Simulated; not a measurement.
# F2S2Er2, a composed functional: a self-consistent calculation at fixed positions

Program: an electronic-structure code (development build), plane waves with its own PAW datasets. The cell is a known structure type with other elements put in, at an estimated volume. It was generated, and needn't be a real material.

## Input

Lengths are in Å, energies in eV and positions fractional. Keys for the starting density, mixing and convergence are left out.

```yaml
crystal:
  lattice:
    - [3.825176, 0.0, 0.0]
    - [0.0, 3.825176, 0.0]
    - [0.0, 0.0, 6.791828]
  atoms:
    - { symbol: F, position: [0.75, 0.25, 0.0] }
    - { symbol: F, position: [0.25, 0.75, 0.0] }
    - { symbol: S, position: [0.25, 0.25, 0.6487] }
    - { symbol: S, position: [0.75, 0.75, 0.3513] }
    - { symbol: Er, position: [0.25, 0.25, 0.2296], spin: 3.0 }
    - { symbol: Er, position: [0.75, 0.75, 0.7704], spin: 3.0 }
kpoints:
  mp_grid: { grid: [5, 5, 3], shift: [0, 0, 0] }
magnetization:
  spin_polarized: true
scf:
  occupations: { method: fermi_dirac }
hamiltonian:
  pseudopotentials: { kind: paw }
  xc:
    exchange: pbe
    correlation: pbe
    exx: { coeff: 0.398, omega: 0.306 }
basis:
  ecutwfc: 420
```

## Result

- Free energy: -27610.7500 eV per cell, -4601.7917 eV per atom (its zero depends on the PAW datasets)
- Energy extrapolated to zero smearing: -27610.7500 eV per cell
- Valence electrons: 70
- k-points at the start of the run: 12
- Spin: collinear
- Total spin moment of the cell: about 6.0 μB

Electrons near each atom are the smooth valence density's integral over a sphere (radii in Å: F 0.96, S 1.32, Er 1.40). The spheres may overlap, only waves up to 11 Å⁻¹ are summed, and the values aren't ionic charges. The spin moments are the program's own, from other spheres that don't overlap.

| Atom | Electrons | Spin moment, μB |
|---|---|---|
| F 1 | 6.79 | 0.00 |
| F 2 | 6.79 | 0.00 |
| S 3 | 5.48 | -0.02 |
| S 4 | 5.48 | -0.02 |
| Er 5 | 19.59 | 3.00 |
| Er 6 | 19.59 | 3.00 |

Long-wave Fourier components of the smooth valence density, as its integral over the cell times exp(-iG·r), in electrons:

| h k l | d, Å | Re | Im |
|---|---|---|---|
| 0 0 1 | 6.792 | 12.2 | 0.00 |
| 0 0 2 | 3.396 | -20.1 | 0.00 |
| 0 1 1 | 3.333 | -25.0 | 0.00 |
| 0 1 -1 | 3.333 | 25.0 | 0.00 |
| 1 0 1 | 3.333 | -25.0 | 0.00 |
| 1 0 -1 | 3.333 | 25.0 | 0.00 |
| 1 1 0 | 2.705 | -20.6 | 0.00 |
| 1 -1 0 | 2.705 | 20.6 | 0.00 |
| 0 1 2 | 2.539 | -10.0 | 0.00 |
| 0 1 -2 | 2.539 | 10.0 | 0.00 |
| 1 0 2 | 2.539 | -10.0 | 0.00 |
| 1 0 -2 | 2.539 | 10.0 | 0.00 |
| 1 1 1 | 2.513 | 8.87 | 0.00 |
| 1 1 -1 | 2.513 | 8.90 | 0.00 |

This state isn't known to be the ground state. An open f shell has many self-consistent states, and a run often ends in a higher one.
